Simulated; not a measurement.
# Rb3BrN, r2SCAN: a self-consistent calculation at fixed positions

Program: an electronic-structure code (development build), plane waves with its own PAW datasets. The cell is a known structure type with other elements put in, at an estimated volume, with no exact symmetry. It was generated, and needn't be a real material.

## Input

Lengths are in Å, energies in eV and positions fractional. Keys for the starting density, mixing and convergence are left out.

```yaml
crystal:
  lattice:
    - [5.30248453, 0.03685193, 0.03944444]
    - [0.03685193, 5.59198318, 0.01381551]
    - [0.03944444, 0.01381551, 5.46368695]
  atoms:
    - { symbol: Rb, position: [0.456031, 0.476903, 0.997531] }
    - { symbol: Rb, position: [0.007689, 0.516558, 0.50591] }
    - { symbol: Rb, position: [0.539937, 0.001671, 0.579019] }
    - { symbol: Br, position: [0.01371, 0.009751, 0.965827] }
    - { symbol: "N", position: [0.504198, 0.464229, 0.504499] }
kpoints:
  mp_grid: { grid: [4, 3, 4], shift: [0.0, 0.0, 0.0] }
magnetization:
  spin_polarized: false
scf:
  occupations: { method: tetrahedron }
  lower_state_search: "off"
hamiltonian:
  pseudopotentials: { kind: paw }
  xc: r2scan
basis:
  ecutwfc: 500
```

## Result

- Free energy: -13013.1591 eV per cell, -2602.6318 eV per atom (its zero depends on the PAW datasets)
- Valence electrons: 39
- k-points at the start of the run: 26
- Spin: not polarised

Electrons near each atom are the smooth valence density's integral over a sphere (radii in Å: Rb 1.40, Br 1.40, N 1.02). The spheres may overlap, only waves up to 11 Å⁻¹ are summed, and the values aren't ionic charges.

| Atom | Electrons |
|---|---|
| Rb 1 | 7.51 |
| Rb 2 | 7.52 |
| Rb 3 | 7.52 |
| Br 4 | 6.10 |
| N 5 | 4.55 |

Long-wave Fourier components of the smooth valence density, as its integral over the cell times exp(-iG·r), in electrons:

| h k l | d, Å | Re | Im |
|---|---|---|---|
| 0 1 0 | 5.591 | -6.00 | -1.78 |
| 0 0 1 | 5.463 | -5.53 | 4.93 |
| 1 0 0 | 5.302 | -5.78 | -0.83 |
| 0 1 1 | 3.917 | 3.72 | 2.51 |
| 0 1 -1 | 3.898 | 3.54 | -3.79 |
| 1 1 0 | 3.873 | 2.77 | 4.68 |
| 1 0 1 | 3.833 | 1.88 | -4.48 |
| 1 -1 0 | 3.822 | 3.10 | 0.56 |
| 1 0 -1 | 3.777 | 2.91 | -1.26 |
| 1 1 1 | 3.181 | 11.4 | -2.43 |
| 1 -1 1 | 3.142 | 11.7 | -0.66 |
| 1 1 -1 | 3.139 | 12.2 | 0.37 |
| 1 -1 -1 | 3.121 | 12.5 | 2.08 |
| 0 2 0 | 2.796 | 16.4 | 1.33 |

This state isn't known to be the ground state.
